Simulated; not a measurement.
# SnCo2Nb, PBE: a self-consistent calculation at fixed positions

Program: an electronic-structure code (development build), plane waves with its own PAW datasets. The cell matches entry 1525519 of the Crystallography Open Database, at 1.019 times its volume per atom.

## Input

Lengths are in Å, energies in eV and positions fractional. Keys for the starting density, mixing and convergence are left out.

```yaml
crystal:
  lattice:
    - [0.0, 3.096217, 3.096217]
    - [3.096217, 0.0, 3.096217]
    - [3.096217, 3.096217, 0.0]
  atoms:
    - { symbol: Sn, position: [0.5, 0.5, 0.5] }
    - { symbol: Co, position: [0.25, 0.25, 0.25] }
    - { symbol: Co, position: [0.75, 0.75, 0.75] }
    - { symbol: Nb, position: [0.0, 0.0, 0.0] }
kpoints:
  mp_grid: { grid: [5, 5, 5], shift: [0.0, 0.0, 0.0] }
magnetization:
  spin_polarized: false
scf:
  occupations: { method: fermi_dirac }
  lower_state_search: "off"
hamiltonian:
  pseudopotentials: { kind: paw }
  xc: pbe
basis:
  ecutwfc: 420
```

## Result

- Free energy: -20829.2102 eV per cell, -5207.3026 eV per atom (its zero depends on the PAW datasets)
- Energy extrapolated to zero smearing: -20829.1104 eV per cell
- Valence electrons: 61
- k-points at the start of the run: 10
- Spin: not polarised

Electrons near each atom are the smooth valence density's integral over a sphere (radii in Å: Sn 1.40, Co 1.39, Nb 1.40). The spheres may overlap, only waves up to 11 Å⁻¹ are summed, and the values aren't ionic charges.

| Atom | Electrons |
|---|---|
| Sn 1 | 12.44 |
| Co 2 | 16.92 |
| Co 3 | 16.92 |
| Nb 4 | 11.26 |

Long-wave Fourier components of the smooth valence density, as its integral over the cell times exp(-iG·r), in electrons:

| h k l | d, Å | Re | Im |
|---|---|---|---|
| 0 0 1 | 3.575 | -1.31 | 0.00 |
| 0 1 0 | 3.575 | -1.31 | 0.00 |
| 1 0 0 | 3.575 | -1.31 | 0.00 |
| 1 1 1 | 3.575 | -1.31 | 0.00 |
| 0 1 1 | 3.096 | -10.4 | 0.00 |
| 1 0 1 | 3.096 | -10.4 | 0.00 |
| 1 1 0 | 3.096 | -10.4 | 0.00 |
| 0 1 -1 | 2.189 | 30.8 | 0.00 |
| 1 0 -1 | 2.189 | 30.8 | 0.00 |
| 1 1 2 | 2.189 | 30.8 | 0.00 |
| 1 -1 0 | 2.189 | 30.8 | 0.00 |
| 1 2 1 | 2.189 | 30.8 | 0.00 |
| 2 1 1 | 2.189 | 30.8 | 0.00 |
| 0 1 2 | 1.867 | -1.55 | 0.00 |

This state isn't known to be the ground state.
